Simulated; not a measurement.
# K2F2Si2O8, r2SCAN: a self-consistent calculation at fixed positions

Program: an electronic-structure code (development build), plane waves with its own PAW datasets. The cell is a known structure type with other elements put in, at an estimated volume, with no exact symmetry. It was generated, and needn't be a real material.

## Input

Lengths are in Å, energies in eV and positions fractional. Keys for the starting density, mixing and convergence are left out.

```yaml
crystal:
  lattice:
    - [2.58742332, 4.29633736, -0.02766909]
    - [-2.60343664, 4.30558326, 0.10236595]
    - [-0.21952514, 0.0728057, 9.27728239]
  atoms:
    - { symbol: K, position: [0.994249, 0.99994, 0.253085] }
    - { symbol: K, position: [0.032735, 0.968508, 0.74798] }
    - { symbol: F, position: [0.357809, 0.30969, 0.072357] }
    - { symbol: F, position: [0.644305, 0.681224, 0.55739] }
    - { symbol: Si, position: [0.333381, 0.37222, 0.436841] }
    - { symbol: Si, position: [0.692205, 0.634208, 0.947918] }
    - { symbol: O, position: [0.599426, 0.422109, 0.993785] }
    - { symbol: O, position: [0.972572, 0.622966, 0.985303] }
    - { symbol: O, position: [0.381765, 0.967332, 0.003817] }
    - { symbol: O, position: [0.00703, 0.635566, 0.494548] }
    - { symbol: O, position: [0.622201, 0.377457, 0.47968] }
    - { symbol: O, position: [0.396151, 0.005156, 0.495425] }
    - { symbol: O, position: [0.33088, 0.357529, 0.264371] }
    - { symbol: O, position: [0.671717, 0.653197, 0.762156] }
kpoints:
  mp_grid: { grid: [4, 4, 2], shift: [0.0, 0.0, 0.5] }
magnetization:
  spin_polarized: false
scf:
  occupations: { method: fermi_dirac }
  lower_state_search: "off"
hamiltonian:
  pseudopotentials: { kind: paw }
  xc: r2scan
basis:
  ecutwfc: 500
```

## Result

- Free energy: -10510.8067 eV per cell, -750.7719 eV per atom (its zero depends on the PAW datasets)
- Energy extrapolated to zero smearing: -10510.6369 eV per cell
- Valence electrons: 88
- k-points at the start of the run: 16
- Spin: not polarised

Electrons near each atom are the smooth valence density's integral over a sphere (radii in Å: K 1.40, F 0.96, Si 1.40, O 0.95). The spheres may overlap, only waves up to 11 Å⁻¹ are summed, and the values aren't ionic charges.

| Atom | Electrons |
|---|---|
| K 1 | 7.81 |
| K 2 | 7.81 |
| F 3 | 6.44 |
| F 4 | 6.50 |
| Si 5 | 7.14 |
| Si 6 | 8.69 |
| O 7 | 5.86 |
| O 8 | 5.88 |
| O 9 | 5.48 |
| O 10 | 5.64 |
| O 11 | 5.77 |
| O 12 | 5.56 |
| O 13 | 5.71 |
| O 14 | 5.59 |

Long-wave Fourier components of the smooth valence density, as its integral over the cell times exp(-iG·r), in electrons:

| h k l | d, Å | Re | Im |
|---|---|---|---|
| 0 0 1 | 9.268 | -0.43 | -1.27 |
| 0 0 2 | 4.634 | 19.2 | -0.94 |
| 0 1 0 | 4.447 | -6.22 | 3.92 |
| 1 0 0 | 4.435 | -6.70 | -0.14 |
| 1 1 0 | 4.301 | -2.94 | -0.39 |
| 0 1 1 | 4.090 | -16.4 | -4.60 |
| 1 0 -1 | 4.053 | 12.1 | -5.79 |
| 1 0 1 | 3.950 | -12.2 | -3.30 |
| 0 1 -1 | 3.933 | 14.0 | -4.88 |
| 1 1 1 | 3.926 | 13.8 | 2.04 |
| 1 1 -1 | 3.877 | -14.9 | 3.44 |
| 0 1 2 | 3.292 | -14.4 | 0.72 |
| 1 0 -2 | 3.259 | -14.6 | -1.23 |
| 1 1 2 | 3.178 | -15.2 | 1.33 |

This state isn't known to be the ground state.
